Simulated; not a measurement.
# In2Sb2O7, r2SCAN: a self-consistent calculation at fixed positions

Program: an electronic-structure code (development build), plane waves with its own PAW datasets. The cell is a known structure type with other elements put in, at an estimated volume. It was generated, and needn't be a real material.

## Input

Lengths are in Å, energies in eV and positions fractional. Keys for the starting density, mixing and convergence are left out.

```yaml
crystal:
  lattice:
    - [3.517022, 4.566927, 0.0]
    - [3.517022, -4.566927, 0.0]
    - [1.11895, 0.0, -4.869977]
  atoms:
    - { symbol: In, position: [0.30771, 0.69229, 0.0] }
    - { symbol: In, position: [0.69229, 0.30771, 0.0] }
    - { symbol: Sb, position: [0.2203, 0.2203, 0.5899] }
    - { symbol: Sb, position: [0.7797, 0.7797, 0.4101] }
    - { symbol: O, position: [0.0, 0.0, 0.5] }
    - { symbol: O, position: [0.3902, 0.3902, 0.2823] }
    - { symbol: O, position: [0.6098, 0.6098, 0.7177] }
    - { symbol: O, position: [0.3912, 0.0784, 0.7817] }
    - { symbol: O, position: [0.9216, 0.6088, 0.2183] }
    - { symbol: O, position: [0.6088, 0.9216, 0.2183] }
    - { symbol: O, position: [0.0784, 0.3912, 0.7817] }
kpoints:
  mp_grid: { grid: [4, 4, 4], shift: [0.0, 0.0, 0.0] }
magnetization:
  spin_polarized: false
scf:
  occupations: { method: fermi_dirac }
  lower_state_search: "off"
hamiltonian:
  pseudopotentials: { kind: paw }
  xc: r2scan
basis:
  ecutwfc: 500
```

## Result

- Free energy: -28192.9194 eV per cell, -2562.9927 eV per atom (its zero depends on the PAW datasets)
- Energy extrapolated to zero smearing: -28192.8849 eV per cell
- Valence electrons: 98
- k-points at the start of the run: 24
- Spin: not polarised

Electrons near each atom are the smooth valence density's integral over a sphere (radii in Å: In 1.40, Sb 1.40, O 0.95). The spheres may overlap, only waves up to 11 Å⁻¹ are summed, and the values aren't ionic charges.

| Atom | Electrons |
|---|---|
| In 1 | 11.35 |
| In 2 | 11.35 |
| Sb 3 | 15.67 |
| Sb 4 | 15.67 |
| O 5 | 6.19 |
| O 6 | 5.92 |
| O 7 | 5.92 |
| O 8 | 5.88 |
| O 9 | 5.88 |
| O 10 | 5.88 |
| O 11 | 5.88 |

Long-wave Fourier components of the smooth valence density, as its integral over the cell times exp(-iG·r), in electrons:

| h k l | d, Å | Re | Im |
|---|---|---|---|
| 0 1 0 | 5.483 | -4.92 | 0.00 |
| 1 0 0 | 5.483 | -4.92 | 0.00 |
| 0 0 1 | 4.870 | -2.63 | 0.00 |
| 1 -1 0 | 4.567 | 15.6 | 0.00 |
| 0 1 1 | 4.016 | 2.75 | 0.00 |
| 1 0 1 | 4.016 | 2.75 | 0.00 |
| 1 1 0 | 3.428 | -13.7 | 0.00 |
| 1 0 -1 | 3.355 | -26.2 | 0.00 |
| 0 1 -1 | 3.355 | -26.2 | 0.00 |
| 1 -1 1 | 3.331 | -36.3 | 0.00 |
| 1 -1 -1 | 3.331 | -36.3 | 0.00 |
| 1 1 1 | 3.155 | 37.2 | 0.00 |
| 2 -1 0 | 2.783 | 11.6 | 0.00 |
| 1 -2 0 | 2.783 | 11.6 | 0.00 |

This state isn't known to be the ground state.
